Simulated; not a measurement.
# Se, PBE: a self-consistent calculation at fixed positions

Program: an electronic-structure code (development build), plane waves with its own PAW datasets. The system is an isolated atom, molecule or cluster in a periodic box.

## Input

Lengths are in Å, energies in eV and positions fractional. Keys for the starting density, mixing and convergence are left out.

```yaml
crystal:
  lattice:
    - [6.863149, 0.0, 0.0]
    - [0.0, 7.240363, 0.0]
    - [0.0, 0.0, 8.335453]
  atoms:
    - { symbol: Se, position: [0.395089, 0.338837, 0.940256] }
kpoints:
  mp_grid: { grid: [1, 1, 1], shift: [0.0, 0.0, 0.0] }
magnetization:
  spin_polarized: false
scf:
  occupations: { method: fermi_dirac }
  lower_state_search: "off"
hamiltonian:
  pseudopotentials: { kind: paw }
  xc: pbe
basis:
  ecutwfc: 420
```

## Result

- Free energy: -5465.9379 eV per cell, -5465.9379 eV per atom (its zero depends on the PAW datasets)
- Energy extrapolated to zero smearing: -5465.7469 eV per cell
- Valence electrons: 16
- k-points at the start of the run: 1
- Spin: not polarised

Electrons near each atom are the smooth valence density's integral over a sphere (radii in Å: Se 1.40). The spheres may overlap, only waves up to 11 Å⁻¹ are summed, and the values aren't ionic charges.

| Atom | Electrons |
|---|---|
| Se 1 | 14.45 |

Long-wave Fourier components of the smooth valence density, as its integral over the cell times exp(-iG·r), in electrons:

| h k l | d, Å | Re | Im |
|---|---|---|---|
| 0 0 1 | 8.335 | 14.0 | 5.51 |
| 0 1 0 | 7.240 | -7.81 | -12.5 |
| 1 0 0 | 6.863 | -11.6 | -8.96 |
| 0 1 1 | 5.466 | -2.53 | -13.7 |
| 0 1 -1 | 5.466 | -11.2 | -8.28 |
| 1 0 1 | 5.298 | -7.05 | -11.9 |
| 1 0 -1 | 5.298 | -13.3 | -3.87 |
| 1 1 0 | 4.981 | -1.37 | 13.5 |
| 1 -1 0 | 4.981 | 12.7 | -4.70 |
| 1 1 1 | 4.276 | -5.91 | 11.4 |
| 1 1 -1 | 4.276 | 3.49 | 12.4 |
| 1 -1 1 | 4.276 | 12.9 | 0.28 |
| 1 -1 -1 | 4.276 | 9.61 | -8.58 |
| 0 0 2 | 4.168 | 9.32 | 8.69 |

This state isn't known to be the ground state.
